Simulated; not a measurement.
# TeZr, PBE: a self-consistent calculation at fixed positions

Program: an electronic-structure code (development build), plane waves with its own PAW datasets. The cell is a known structure type with other elements put in, at an estimated volume. It was generated, and needn't be a real material.

## Input

Lengths are in Å, energies in eV and positions fractional. Keys for the starting density, mixing and convergence are left out.

```yaml
crystal:
  lattice:
    - [0.0, 2.963372, 2.963372]
    - [2.963372, 0.0, 2.963372]
    - [2.963372, 2.963372, 0.0]
  atoms:
    - { symbol: Te, position: [0.0, 0.0, 0.0] }
    - { symbol: Zr, position: [0.5, 0.5, 0.5] }
kpoints:
  mp_grid: { grid: [5, 5, 5], shift: [0.0, 0.0, 0.0] }
magnetization:
  spin_polarized: false
scf:
  occupations: { method: methfessel_paxton, width: 0.2763 }
  lower_state_search: "off"
hamiltonian:
  pseudopotentials: { kind: paw }
  xc: pbe
basis:
  ecutwfc: 420
```

## Result

- Free energy: -11164.8229 eV per cell, -5582.4114 eV per atom (its zero depends on the PAW datasets)
- Energy extrapolated to zero smearing: -11164.8284 eV per cell
- Valence electrons: 28
- k-points at the start of the run: 10
- Spin: not polarised

Electrons near each atom are the smooth valence density's integral over a sphere (radii in Å: Te 1.40, Zr 1.40). The spheres may overlap, only waves up to 11 Å⁻¹ are summed, and the values aren't ionic charges.

| Atom | Electrons |
|---|---|
| Te 1 | 14.29 |
| Zr 2 | 9.98 |

Long-wave Fourier components of the smooth valence density, as the integral over the cell of the density times exp(-iG·r), in electrons:

| h k l | d, Å | Re | Im |
|---|---|---|---|
| 0 1 0 | 3.422 | 3.67 | 0.00 |
| 1 0 0 | 3.422 | 3.67 | 0.00 |
| 0 0 1 | 3.422 | 3.67 | 0.00 |
| 1 1 1 | 3.422 | 3.67 | 0.00 |
| 0 1 1 | 2.963 | 15.0 | 0.00 |
| 1 0 1 | 2.963 | 15.0 | 0.00 |
| 1 1 0 | 2.963 | 15.0 | 0.00 |
| 0 1 -1 | 2.095 | 9.84 | 0.00 |
| 1 0 -1 | 2.095 | 9.84 | 0.00 |
| 1 1 2 | 2.095 | 9.84 | 0.00 |
| 1 2 1 | 2.095 | 9.84 | 0.00 |
| 1 -1 0 | 2.095 | 9.84 | 0.00 |
| 2 1 1 | 2.095 | 9.84 | 0.00 |
| 0 2 1 | 1.787 | 2.58 | 0.00 |

This state isn't known to be the ground state.
